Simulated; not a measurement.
# RhLiO2, a composed functional: a self-consistent calculation at fixed positions

Program: an electronic-structure code (development build), plane waves with its own PAW datasets. The cell matches entry 1008161 of the Crystallography Open Database, at 1.022 times its volume per atom.

## Input

Lengths are in Å, energies in eV and positions fractional. Keys for the starting density, mixing and convergence are left out.

```yaml
crystal:
  lattice:
    - [1.5209047, 0.87809584, 4.80109326]
    - [-1.5209047, 0.87809584, 4.80109326]
    - [0.0, -1.75619168, 4.80109326]
  atoms:
    - { symbol: Rh, position: [0.0, 0.0, 0.0], spin: 1.0 }
    - { symbol: Li, position: [0.5, 0.5, 0.5], spin: 0.0 }
    - { symbol: O, position: [0.25, 0.25, 0.25], spin: 0.0 }
    - { symbol: O, position: [0.75, 0.75, 0.75], spin: 0.0 }
kpoints:
  mp_grid: { grid: [4, 4, 4], shift: [0, 0, 0] }
magnetization:
  spin_polarized: true
scf:
  occupations: { method: fermi_dirac }
hamiltonian:
  pseudopotentials: { kind: paw }
  xc:
    exchange: pbe
    correlation: pbe
    exx: [{ coeff: 0.225, omega: 0.694 }, { coeff: 0.102 }]
basis:
  ecutwfc: 420
```

## Result

The hybrid ran on the mesh above. Its free energy and density were then corrected to a 7×7×7 mesh, by adding the change that a PBE run showed between the two meshes.

- Free energy: -7743.6666 eV per cell, -1935.9166 eV per atom (its zero depends on the PAW datasets)
- Valence electrons: 32
- k-points at the start of the run: 13
- Spin: collinear, with every site's spin moment under 0.01 μB

Electrons near each atom are the smooth valence density's integral over a sphere (radii in Å: Rh 1.40, Li 1.40, O 0.95). The spheres may overlap, only waves up to 11 Å⁻¹ are summed, and the values aren't ionic charges.

| Atom | Electrons |
|---|---|
| Rh 1 | 16.34 |
| Li 2 | 3.25 |
| O 3 | 5.66 |
| O 4 | 5.66 |

Long-wave Fourier components of the smooth valence density, as its integral over the cell times exp(-iG·r), in electrons:

| h k l | d, Å | Re | Im |
|---|---|---|---|
| 1 1 1 | 4.801 | 11.5 | 0.00 |
| 0 1 0 | 2.591 | 7.57 | 0.00 |
| 0 0 1 | 2.591 | 7.57 | 0.00 |
| 1 0 0 | 2.591 | 7.57 | 0.00 |
| 0 1 1 | 2.474 | 2.84 | 0.00 |
| 1 0 1 | 2.474 | 2.84 | 0.00 |
| 1 1 0 | 2.474 | 2.84 | 0.00 |
| 2 2 2 | 2.401 | 2.80 | 0.00 |
| 1 2 1 | 2.126 | 15.3 | 0.00 |
| 1 1 2 | 2.126 | 15.3 | 0.00 |
| 2 1 1 | 2.126 | 15.3 | 0.00 |
| 1 2 2 | 1.944 | 5.01 | 0.00 |
| 2 1 2 | 1.944 | 5.01 | 0.00 |
| 2 2 1 | 1.944 | 5.01 | 0.00 |

This state isn't known to be the ground state.
